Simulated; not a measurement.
# NiF6Zn, PBE: a self-consistent calculation at fixed positions

Program: an electronic-structure code (development build), plane waves with its own PAW datasets. The cell is a known structure type with other elements put in, at an estimated volume. It was generated, and needn't be a real material.

## Input

Lengths are in Å, energies in eV and positions fractional. Keys for the starting density, mixing and convergence are left out.

```yaml
crystal:
  lattice:
    - [2.465185, 4.26982, 0.0]
    - [-2.465185, 4.26982, 0.0]
    - [0.0, -2.846547, 4.560761]
  atoms:
    - { symbol: Ni, position: [0.0, 0.0, 0.0] }
    - { symbol: F, position: [0.234, 0.644, 0.745] }
    - { symbol: F, position: [0.867, 0.234, 0.745] }
    - { symbol: F, position: [0.644, 0.867, 0.745] }
    - { symbol: F, position: [0.766, 0.356, 0.255] }
    - { symbol: F, position: [0.133, 0.766, 0.255] }
    - { symbol: F, position: [0.356, 0.133, 0.255] }
    - { symbol: Zn, position: [0.5, 0.5, 0.5] }
kpoints:
  mp_grid: { grid: [5, 5, 4], shift: [0.0, 0.0, 0.0] }
magnetization:
  spin_polarized: false
scf:
  occupations: { method: gaussian, width: 0.0137 }
  lower_state_search: "off"
hamiltonian:
  pseudopotentials: { kind: paw }
  xc: pbe
basis:
  ecutwfc: 420
```

## Result

- Free energy: -14005.9134 eV per cell, -1750.7392 eV per atom (its zero depends on the PAW datasets)
- Energy extrapolated to zero smearing: -14005.9134 eV per cell
- Valence electrons: 72
- k-points at the start of the run: 51
- Spin: not polarised

Electrons near each atom are the smooth valence density's integral over a sphere (radii in Å: Ni 1.38, F 0.96, Zn 1.40). The spheres may overlap, only waves up to 11 Å⁻¹ are summed, and the values aren't ionic charges.

| Atom | Electrons |
|---|---|
| Ni 1 | 18.52 |
| F 2 | 6.68 |
| F 3 | 6.68 |
| F 4 | 6.68 |
| F 5 | 6.68 |
| F 6 | 6.68 |
| F 7 | 6.68 |
| Zn 8 | 12.09 |

Long-wave Fourier components of the smooth valence density, as its integral over the cell times exp(-iG·r), in electrons:

| h k l | d, Å | Re | Im |
|---|---|---|---|
| 0 0 1 | 4.561 | 4.35 | 0.00 |
| 0 1 0 | 4.076 | 7.28 | 0.00 |
| 1 0 0 | 4.076 | 7.28 | 0.00 |
| 1 1 -1 | 4.076 | 7.28 | 0.00 |
| 0 1 -1 | 3.622 | 29.4 | 0.00 |
| 1 0 -1 | 3.622 | 29.4 | 0.00 |
| 1 1 0 | 3.622 | 29.4 | 0.00 |
| 0 1 1 | 2.670 | 14.8 | 0.00 |
| 1 0 1 | 2.670 | 14.8 | 0.00 |
| 1 1 -2 | 2.670 | 14.8 | 0.00 |
| 1 2 -1 | 2.465 | 6.56 | 0.00 |
| 1 -1 0 | 2.465 | 6.56 | 0.00 |
| 2 1 -1 | 2.465 | 6.56 | 0.00 |
| 0 1 -2 | 2.304 | 2.66 | 0.00 |

This state isn't known to be the ground state.
